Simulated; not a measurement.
# N2O8Ag4, r2SCAN: a self-consistent calculation at fixed positions

Program: an electronic-structure code (development build), plane waves with its own PAW datasets. The cell is a known structure type with other elements put in, at an estimated volume, with no exact symmetry. It was generated, and needn't be a real material.

## Input

Lengths are in Å, energies in eV and positions fractional. Keys for the starting density, mixing and convergence are left out.

```yaml
crystal:
  lattice:
    - [-5.57291915, -0.00025108, 0.00196698]
    - [2.78472433, -0.00477752, 4.91298185]
    - [2.78673398, 6.08378563, -0.00705811]
  atoms:
    - { symbol: "N", position: [0.127418, 0.255748, 0.256103] }
    - { symbol: "N", position: [0.881724, 0.764821, 0.747153] }
    - { symbol: O, position: [0.28279, 0.405868, 0.110923] }
    - { symbol: O, position: [0.141798, 0.426153, 0.395909] }
    - { symbol: O, position: [0.2565, 0.078843, 0.378023] }
    - { symbol: O, position: [0.83735, 0.078012, 0.110717] }
    - { symbol: O, position: [0.71609, 0.573533, 0.890769] }
    - { symbol: O, position: [0.870603, 0.581425, 0.624047] }
    - { symbol: O, position: [0.752325, 0.921779, 0.613462] }
    - { symbol: O, position: [0.171451, 0.918214, 0.888695] }
    - { symbol: Ag, position: [0.438843, 0.879046, 0.246688] }
    - { symbol: Ag, position: [0.797455, 0.608313, 0.253869] }
    - { symbol: Ag, position: [0.561344, 0.112392, 0.756228] }
    - { symbol: Ag, position: [0.187577, 0.388267, 0.736533] }
kpoints:
  mp_grid: { grid: [4, 4, 3], shift: [0.5, 0.5, 0.5] }
magnetization:
  spin_polarized: false
scf:
  occupations: { method: fermi_dirac }
  lower_state_search: "off"
hamiltonian:
  pseudopotentials: { kind: paw }
  xc: r2scan
basis:
  ecutwfc: 500
```

## Result

- Free energy: -35712.3518 eV per cell, -2550.8823 eV per atom (its zero depends on the PAW datasets)
- Energy extrapolated to zero smearing: -35712.2298 eV per cell
- Valence electrons: 134
- k-points at the start of the run: 24
- Spin: not polarised

Electrons near each atom are the smooth valence density's integral over a sphere (radii in Å: N 1.02, O 0.95, Ag 1.40). The spheres may overlap, only waves up to 11 Å⁻¹ are summed, and the values aren't ionic charges.

| Atom | Electrons |
|---|---|
| N 1 | 5.67 |
| N 2 | 5.81 |
| O 3 | 5.71 |
| O 4 | 5.74 |
| O 5 | 5.71 |
| O 6 | 5.72 |
| O 7 | 5.62 |
| O 8 | 5.75 |
| O 9 | 5.81 |
| O 10 | 5.78 |
| Ag 11 | 17.87 |
| Ag 12 | 17.85 |
| Ag 13 | 17.86 |
| Ag 14 | 17.90 |

Long-wave Fourier components of the smooth valence density, as its integral over the cell times exp(-iG·r), in electrons:

| h k l | d, Å | Re | Im |
|---|---|---|---|
| 0 0 1 | 6.084 | -0.52 | 0.22 |
| 0 1 0 | 4.914 | -0.53 | 0.08 |
| 1 0 -1 | 4.506 | -3.63 | -0.81 |
| 1 -1 0 | 4.504 | -3.52 | 0.82 |
| 1 0 0 | 4.503 | -3.06 | -0.07 |
| 1 -1 -1 | 4.501 | 3.37 | 0.03 |
| 0 1 -1 | 3.826 | -16.5 | -0.36 |
| 0 1 1 | 3.819 | 20.7 | 0.57 |
| 1 0 -2 | 3.113 | 0.73 | 1.09 |
| 1 -1 1 | 3.112 | 0.88 | -3.22 |
| 1 0 1 | 3.109 | -4.22 | 2.80 |
| 1 -1 -2 | 3.109 | -4.94 | 1.98 |
| 0 0 2 | 3.042 | -51.4 | -1.08 |
| 2 -1 -1 | 2.787 | -1.87 | -0.64 |

This state isn't known to be the ground state.
